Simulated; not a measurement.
# Pt4Zr4Sc4, LDA: a self-consistent calculation at fixed positions

Program: an electronic-structure code (development build), plane waves with its own PAW datasets. The cell is a known structure type with other elements put in, at an estimated volume. It was generated, and needn't be a real material.

## Input

Lengths are in Å, energies in eV and positions fractional. Keys for the starting density, mixing and convergence are left out.

```yaml
crystal:
  lattice:
    - [6.879661, 0.0, 0.0]
    - [0.0, 4.068875, 0.0]
    - [0.0, 0.0, 7.862544]
  atoms:
    - { symbol: Pt, position: [0.14563, 0.25, 0.0638] }
    - { symbol: Pt, position: [0.35437, 0.75, 0.5638] }
    - { symbol: Pt, position: [0.64563, 0.25, 0.4362] }
    - { symbol: Pt, position: [0.85437, 0.75, 0.9362] }
    - { symbol: Zr, position: [0.02422, 0.25, 0.67823] }
    - { symbol: Zr, position: [0.47578, 0.75, 0.17823] }
    - { symbol: Zr, position: [0.52422, 0.25, 0.82177] }
    - { symbol: Zr, position: [0.97578, 0.75, 0.32177] }
    - { symbol: Sc, position: [0.26297, 0.25, 0.37804] }
    - { symbol: Sc, position: [0.23703, 0.75, 0.87804] }
    - { symbol: Sc, position: [0.76297, 0.25, 0.12196] }
    - { symbol: Sc, position: [0.73703, 0.75, 0.62196] }
kpoints:
  mp_grid: { grid: [3, 5, 3], shift: [0.0, 0.0, 0.0] }
magnetization:
  spin_polarized: false
scf:
  occupations: { method: fermi_dirac }
  lower_state_search: "off"
hamiltonian:
  pseudopotentials: { kind: paw }
  xc: lda
basis:
  ecutwfc: 420
```

## Result

- Free energy: -73652.2813 eV per cell, -6137.6901 eV per atom (its zero depends on the PAW datasets)
- Energy extrapolated to zero smearing: -73652.0681 eV per cell
- Valence electrons: 164
- k-points at the start of the run: 12
- Spin: not polarised

Electrons near each atom are the smooth valence density's integral over a sphere (radii in Å: Pt 1.40, Zr 1.40, Sc 1.40). The spheres may overlap, only waves up to 11 Å⁻¹ are summed, and the values aren't ionic charges.

| Atom | Electrons |
|---|---|
| Pt 1 | 17.14 |
| Pt 2 | 17.14 |
| Pt 3 | 17.14 |
| Pt 4 | 17.14 |
| Zr 5 | 10.07 |
| Zr 6 | 10.07 |
| Zr 7 | 10.07 |
| Zr 8 | 10.07 |
| Sc 9 | 10.14 |
| Sc 10 | 10.14 |
| Sc 11 | 10.14 |
| Sc 12 | 10.14 |

Long-wave Fourier components of the smooth valence density, as its integral over the cell times exp(-iG·r), in electrons:

| h k l | d, Å | Re | Im |
|---|---|---|---|
| 1 0 1 | 5.178 | 20.0 | 0.00 |
| 1 0 -1 | 5.178 | 20.0 | 0.00 |
| 0 0 2 | 3.931 | 19.1 | 0.00 |
| 0 1 1 | 3.614 | -14.3 | 0.00 |
| 0 1 -1 | 3.614 | 14.3 | 0.00 |
| 2 0 0 | 3.440 | -14.5 | 0.00 |
| 1 0 2 | 3.413 | -2.72 | 0.00 |
| 1 0 -2 | 3.413 | 2.72 | 0.00 |
| 1 1 1 | 3.199 | -12.6 | 0.00 |
| 1 1 -1 | 3.199 | -12.6 | 0.00 |
| 1 -1 1 | 3.199 | 12.6 | 0.00 |
| 1 -1 -1 | 3.199 | 12.6 | 0.00 |
| 2 0 1 | 3.151 | -7.39 | 0.00 |
| 2 0 -1 | 3.151 | 7.39 | 0.00 |

This state isn't known to be the ground state.
